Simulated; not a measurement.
# Sb2LiRu, PBE: a self-consistent calculation at fixed positions

Program: an electronic-structure code (development build), plane waves with its own PAW datasets. The cell is a known structure type with other elements put in, then strained and with its atoms displaced. It was generated, and needn't be a real material.

## Input

Lengths are in Å, energies in eV and positions fractional. Keys for the starting density, mixing and convergence are left out.

```yaml
crystal:
  lattice:
    - [-0.038946, 3.290093, 3.349349]
    - [3.257774, 0.019621, 3.290781]
    - [3.265493, 3.239246, 0.011901]
  atoms:
    - { symbol: Sb, position: [0.34123, 0.266365, 0.13693] }
    - { symbol: Sb, position: [0.696098, 0.804965, 0.688286] }
    - { symbol: Li, position: [0.021286, 0.981176, 0.027807] }
    - { symbol: Ru, position: [0.552662, 0.494742, 0.462962] }
kpoints:
  mp_grid: { grid: [5, 5, 5], shift: [0.0, 0.5, 0.0] }
magnetization:
  spin_polarized: false
scf:
  occupations: { method: fermi_dirac }
  lower_state_search: "off"
hamiltonian:
  pseudopotentials: { kind: paw }
  xc: pbe
basis:
  ecutwfc: 420
```

## Result

- Free energy: -19051.8907 eV per cell, -4762.9727 eV per atom (its zero depends on the PAW datasets)
- Energy extrapolated to zero smearing: -19051.8597 eV per cell
- Valence electrons: 49
- k-points at the start of the run: 63
- Spin: not polarised

Electrons near each atom are the smooth valence density's integral over a sphere (radii in Å: Sb 1.40, Li 1.40, Ru 1.40). The spheres may overlap, only waves up to 11 Å⁻¹ are summed, and the values aren't ionic charges.

| Atom | Electrons |
|---|---|
| Sb 1 | 13.28 |
| Sb 2 | 13.31 |
| Li 3 | 3.03 |
| Ru 4 | 15.26 |

Long-wave Fourier components of the smooth valence density, as its integral over the cell times exp(-iG·r), in electrons:

| h k l | d, Å | Re | Im |
|---|---|---|---|
| 1 0 0 | 3.848 | -18.2 | 4.61 |
| 1 1 1 | 3.788 | -5.99 | 1.10 |
| 0 0 1 | 3.769 | -6.36 | -1.29 |
| 0 1 0 | 3.758 | -7.02 | -0.69 |
| 1 1 0 | 3.313 | -5.00 | 2.96 |
| 0 1 1 | 3.281 | -5.26 | -3.22 |
| 1 0 1 | 3.254 | -4.26 | -9.24 |
| 1 0 -1 | 2.348 | 16.8 | -10.9 |
| 2 1 1 | 2.347 | 19.6 | -2.33 |
| 1 -1 0 | 2.321 | 19.8 | -1.74 |
| 1 2 1 | 2.315 | 22.6 | -0.57 |
| 1 1 2 | 2.300 | 18.5 | 9.96 |
| 0 1 -1 | 2.297 | 18.3 | -10.4 |
| 2 1 0 | 2.014 | 4.28 | -0.54 |

This state isn't known to be the ground state.
